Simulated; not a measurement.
# SiCaO4F2, a composed functional: a self-consistent calculation at fixed positions

Program: an electronic-structure code (development build), plane waves with its own PAW datasets. The cell is a known structure type with other elements put in, at an estimated volume. It was generated, and needn't be a real material.

## Input

Lengths are in Å, energies in eV and positions fractional. Keys for the starting density, mixing and convergence are left out.

```yaml
crystal:
  lattice:
    - [-2.488628, 2.488628, 3.198186]
    - [2.488628, -2.488628, 3.198186]
    - [2.488628, 2.488628, -3.198186]
  atoms:
    - { symbol: Si, position: [0.0, 0.0, 0.0] }
    - { symbol: Ca, position: [0.5, 0.5, 0.0] }
    - { symbol: O, position: [0.331, 0.331, 0.378] }
    - { symbol: O, position: [0.669, 0.047, 0.0] }
    - { symbol: O, position: [0.953, 0.953, 0.622] }
    - { symbol: O, position: [0.047, 0.669, 0.0] }
    - { symbol: F, position: [0.75, 0.25, 0.5] }
    - { symbol: F, position: [0.25, 0.75, 0.5] }
kpoints:
  mp_grid: { grid: [5, 5, 5], shift: [0.0, 0.0, 0.0] }
magnetization:
  spin_polarized: false
scf:
  occupations: { method: fermi_dirac, width: 0.0426 }
  lower_state_search: "off"
hamiltonian:
  pseudopotentials: { kind: paw }
  xc: { exchange: r2scan, correlation: pbe }
basis:
  ecutwfc: 500
```

## Result

- Free energy: -6348.5597 eV per cell, -793.5700 eV per atom (its zero depends on the PAW datasets)
- Energy extrapolated to zero smearing: -6348.5456 eV per cell
- Valence electrons: 52
- k-points at the start of the run: 18
- Spin: not polarised

Electrons near each atom are the smooth valence density's integral over a sphere (radii in Å: Si 1.40, Ca 1.40, O 0.95, F 0.96). The spheres may overlap, only waves up to 11 Å⁻¹ are summed, and the values aren't ionic charges.

| Atom | Electrons |
|---|---|
| Si 1 | 7.60 |
| Ca 2 | 8.42 |
| O 3 | 5.75 |
| O 4 | 5.75 |
| O 5 | 5.75 |
| O 6 | 5.75 |
| F 7 | 6.57 |
| F 8 | 6.57 |

Long-wave Fourier components of the smooth valence density, as its integral over the cell times exp(-iG·r), in electrons:

| h k l | d, Å | Re | Im |
|---|---|---|---|
| 0 1 0 | 3.928 | -0.32 | 0.00 |
| 0 1 -1 | 3.928 | -0.32 | 0.00 |
| 1 0 0 | 3.928 | -0.32 | 0.00 |
| 1 0 -1 | 3.928 | -0.32 | 0.00 |
| 0 0 1 | 3.519 | -1.14 | 0.00 |
| 1 -1 0 | 3.519 | -1.14 | 0.00 |
| 1 1 -1 | 3.198 | -7.94 | 0.00 |
| 1 -1 1 | 2.489 | 3.64 | 0.00 |
| 1 -1 -1 | 2.489 | 3.64 | 0.00 |
| 0 2 -1 | 2.367 | 13.6 | -12.5 |
| 1 1 0 | 2.367 | 13.6 | 12.5 |
| 1 1 -2 | 2.367 | 13.6 | 12.5 |
| 2 0 -1 | 2.367 | 13.6 | -12.5 |
| 0 1 1 | 2.102 | -5.81 | 6.51 |

This state isn't known to be the ground state.
